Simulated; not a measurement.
# VO2Li, HSE06: a self-consistent calculation at fixed positions

Program: an electronic-structure code (development build), plane waves with its own PAW datasets. The cell is strained, with displaced atoms. It was generated, and needn't be a real material.

## Input

Lengths are in Å, energies in eV and positions fractional. Keys for the starting density, mixing and convergence are left out.

```yaml
crystal:
  lattice:
    - [2.825264, 0.000958, 0.000332]
    - [-1.411802, 2.446891, -0.000558]
    - [-1.411779, 0.814525, 4.905259]
  atoms:
    - { symbol: V, position: [0.559066, 0.532216, 0.490724], spin: 2.0 }
    - { symbol: O, position: [0.261294, 0.731623, 0.721349], spin: 0.0 }
    - { symbol: O, position: [0.791454, 0.254681, 0.286241], spin: 0.0 }
    - { symbol: Li, position: [0.997736, 0.99398, 0.013114], spin: 0.0 }
kpoints:
  mp_grid: { grid: [7, 7, 4], shift: [0, 0, 0] }
magnetization:
  spin_polarized: true
scf:
  occupations: { method: fermi_dirac }
hamiltonian:
  pseudopotentials: { kind: paw }
  xc: hse06
basis:
  ecutwfc: 420
```

## Result

- Free energy: -4254.7923 eV per cell, -1063.6981 eV per atom (its zero depends on the PAW datasets)
- Energy extrapolated to zero smearing: -4254.7923 eV per cell
- Valence electrons: 28
- k-points at the start of the run: 99
- Spin: collinear
- Total spin moment of the cell: about 2.0 μB

Electrons near each atom are the smooth valence density's integral over a sphere (radii in Å: V 1.40, O 0.95, Li 1.40). The spheres may overlap, only waves up to 11 Å⁻¹ are summed, and the values aren't ionic charges. The spin moments are the program's own, from other spheres that don't overlap.

| Atom | Electrons | Spin moment, μB |
|---|---|---|
| V 1 | 13.58 | 1.43 |
| O 2 | 5.84 | 0.04 |
| O 3 | 5.92 | 0.04 |
| Li 4 | 3.32 | 0.00 |

Long-wave Fourier components of the smooth valence density, as its integral over the cell times exp(-iG·r), in electrons:

| h k l | d, Å | Re | Im |
|---|---|---|---|
| 0 0 1 | 4.906 | -10.5 | -0.72 |
| 0 0 2 | 2.453 | 1.61 | 0.92 |
| 1 0 0 | 2.414 | -4.07 | 2.43 |
| 0 1 0 | 2.414 | -5.67 | 1.42 |
| 1 -1 -1 | 2.413 | -3.72 | 1.40 |
| 1 0 -1 | 2.322 | 0.47 | -1.60 |
| 0 1 1 | 2.322 | 1.17 | -1.18 |
| 1 -1 0 | 2.321 | 1.05 | 0.36 |
| 0 1 -1 | 2.038 | 13.4 | -0.91 |
| 1 0 1 | 2.038 | 13.0 | -3.04 |
| 1 -1 -2 | 2.037 | 12.9 | -2.37 |
| 1 0 -2 | 1.882 | -1.63 | 2.59 |
| 1 -1 1 | 1.882 | -2.70 | 0.17 |
| 0 1 2 | 1.881 | -1.33 | 0.29 |

This state isn't known to be the ground state. A hybrid can settle in a wrong state on a partly filled d or f shell, so these values are doubtful.
